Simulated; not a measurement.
# TeO2Ta2, revPBE +U with spin-orbit coupling: a self-consistent calculation at fixed positions

Program: an electronic-structure code (development build), plane waves with its own PAW datasets. The cell is a known structure type with other elements put in, then strained and with its atoms displaced. It was generated, and needn't be a real material.

## Input

Lengths are in Å, energies in eV and positions fractional. Keys for the starting density, mixing and convergence are left out.

```yaml
crystal:
  lattice:
    - [-0.00314, 3.601743, -0.019041]
    - [3.658724, -0.00314, 0.007012]
    - [1.816707, 1.829404, -5.754091]
  atoms:
    - { symbol: Te, position: [0.00476, 0.991425, 0.99598] }
    - { symbol: O, position: [0.249871, 0.74384, 0.507372] }
    - { symbol: O, position: [0.75123, 0.237108, 0.49355] }
    - { symbol: Ta, position: [0.337243, 0.32547, 0.31037] }
    - { symbol: Ta, position: [0.661087, 0.663001, 0.677993] }
kpoints:
  mp_grid: { grid: [5, 5, 3], shift: [0.0, 0.5, 0.5] }
magnetization:
  noncollinear: true
  spin_orbit: true
scf:
  occupations: { method: gaussian, width: 0.0113 }
hamiltonian:
  pseudopotentials: { kind: paw_fr }
  xc: revpbe
  hubbard:
    projectors: all-electron-ortho-atomic
    sites: [{ species: Ta, l: d, u_eff: 5.99 }]
basis:
  ecutwfc: 420
```

## Result

- Free energy: -28042.6748 eV per cell, -5608.5350 eV per atom (its zero depends on the PAW datasets)
- Energy extrapolated to zero smearing: -28042.6748 eV per cell
- Valence electrons: 54
- k-points at the start of the run: 38
- Spin: spinor wavefunctions, with every site's spin moment under 0.01 μB

Electrons near each atom are the smooth valence density's integral over a sphere (radii in Å: Te 1.40, O 0.95, Ta 1.40). The spheres may overlap, only waves up to 11 Å⁻¹ are summed, and the values aren't ionic charges.

| Atom | Electrons |
|---|---|
| Te 1 | 14.36 |
| O 2 | 5.91 |
| O 3 | 5.91 |
| Ta 4 | 11.25 |
| Ta 5 | 11.36 |

Eigenvalues of the Hubbard occupation matrices (spin and orbital together):

- Ta 4 5d: 0.15 0.15 0.20 0.20 0.21 0.21 0.23 0.23 0.94 0.94
- Ta 5 5d: 0.15 0.15 0.20 0.20 0.22 0.22 0.23 0.23 0.93 0.93

Long-wave Fourier components of the smooth valence density, as its integral over the cell times exp(-iG·r), in electrons:

| h k l | d, Å | Re | Im |
|---|---|---|---|
| 0 0 1 | 5.748 | -5.91 | 0.07 |
| 0 1 0 | 3.490 | 3.41 | 0.33 |
| 0 1 1 | 3.482 | 0.85 | 0.13 |
| 1 0 1 | 3.447 | 2.38 | -0.42 |
| 1 0 0 | 3.427 | 2.64 | -0.36 |
| 0 0 2 | 2.874 | 9.72 | -0.19 |
| 0 1 -1 | 2.651 | 19.5 | 0.25 |
| 0 1 2 | 2.641 | 19.8 | 2.08 |
| 1 0 2 | 2.638 | 18.5 | 1.03 |
| 1 0 -1 | 2.611 | 18.6 | -0.79 |
| 1 -1 0 | 2.569 | 11.0 | -0.51 |
| 1 1 1 | 2.564 | 11.0 | 0.82 |
| 1 -1 1 | 2.354 | 10.6 | -0.94 |
| 1 1 2 | 2.346 | 11.7 | 0.59 |

A later search on this cell and these settings reached a lower state, so the state above isn't the ground state.
